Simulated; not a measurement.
# Co, r2SCAN: a self-consistent calculation at fixed positions

Program: an electronic-structure code (development build), plane waves with its own PAW datasets. The system is an isolated atom, molecule or cluster in a periodic box.

## Input

Lengths are in Å, energies in eV and positions fractional. Keys for the starting density, mixing and convergence are left out.

```yaml
crystal:
  lattice:
    - [9.185211, 0.0, 0.0]
    - [0.0, 8.796093, 0.0]
    - [0.0, 0.0, 9.044314]
  atoms:
    - { symbol: Co, position: [0.5, 0.5, 0.5], spin: 3.0 }
kpoints:
  mp_grid: { grid: [1, 1, 1], shift: [0.0, 0.0, 0.0] }
magnetization:
  spin_polarized: true
scf:
  occupations: { method: gaussian, width: 0.0105 }
hamiltonian:
  pseudopotentials: { kind: paw }
  xc: r2scan
basis:
  ecutwfc: 500
```

## Result

- Free energy: -5126.8221 eV per cell, -5126.8221 eV per atom (its zero depends on the PAW datasets)
- Energy extrapolated to zero smearing: -5126.8221 eV per cell
- Valence electrons: 17
- k-points at the start of the run: 1 (the crystal's symmetry wasn't imposed)
- Spin: collinear
- Total spin moment of the cell: about 3.0 μB

Electrons near each atom are the smooth valence density's integral over a sphere (radii in Å: Co 1.39). The spheres may overlap, only waves up to 11 Å⁻¹ are summed, and the values aren't ionic charges. The spin moments are the program's own, from other spheres that don't overlap.

| Atom | Electrons | Spin moment, μB |
|---|---|---|
| Co 1 | 15.71 | 3.00 |

Long-wave Fourier components of the smooth valence density, as its integral over the cell times exp(-iG·r), in electrons:

| h k l | d, Å | Re | Im |
|---|---|---|---|
| 1 0 0 | 9.185 | -16.3 | 0.00 |
| 0 0 1 | 9.044 | -16.3 | 0.00 |
| 0 1 0 | 8.796 | -16.2 | 0.00 |
| 1 0 1 | 6.444 | 15.7 | 0.00 |
| 1 0 -1 | 6.444 | 15.7 | 0.00 |
| 1 1 0 | 6.353 | 15.6 | 0.00 |
| 1 -1 0 | 6.353 | 15.6 | 0.00 |
| 0 1 1 | 6.306 | 15.6 | 0.00 |
| 0 1 -1 | 6.306 | 15.6 | 0.00 |
| 1 1 1 | 5.199 | -15.1 | 0.00 |
| 1 1 -1 | 5.199 | -15.1 | 0.00 |
| 1 -1 1 | 5.199 | -15.1 | 0.00 |
| 1 -1 -1 | 5.199 | -15.1 | 0.00 |
| 2 0 0 | 4.593 | 14.7 | 0.00 |

A later search on this cell and these settings reached a state 19 meV per atom lower, so the state above isn't the ground state.
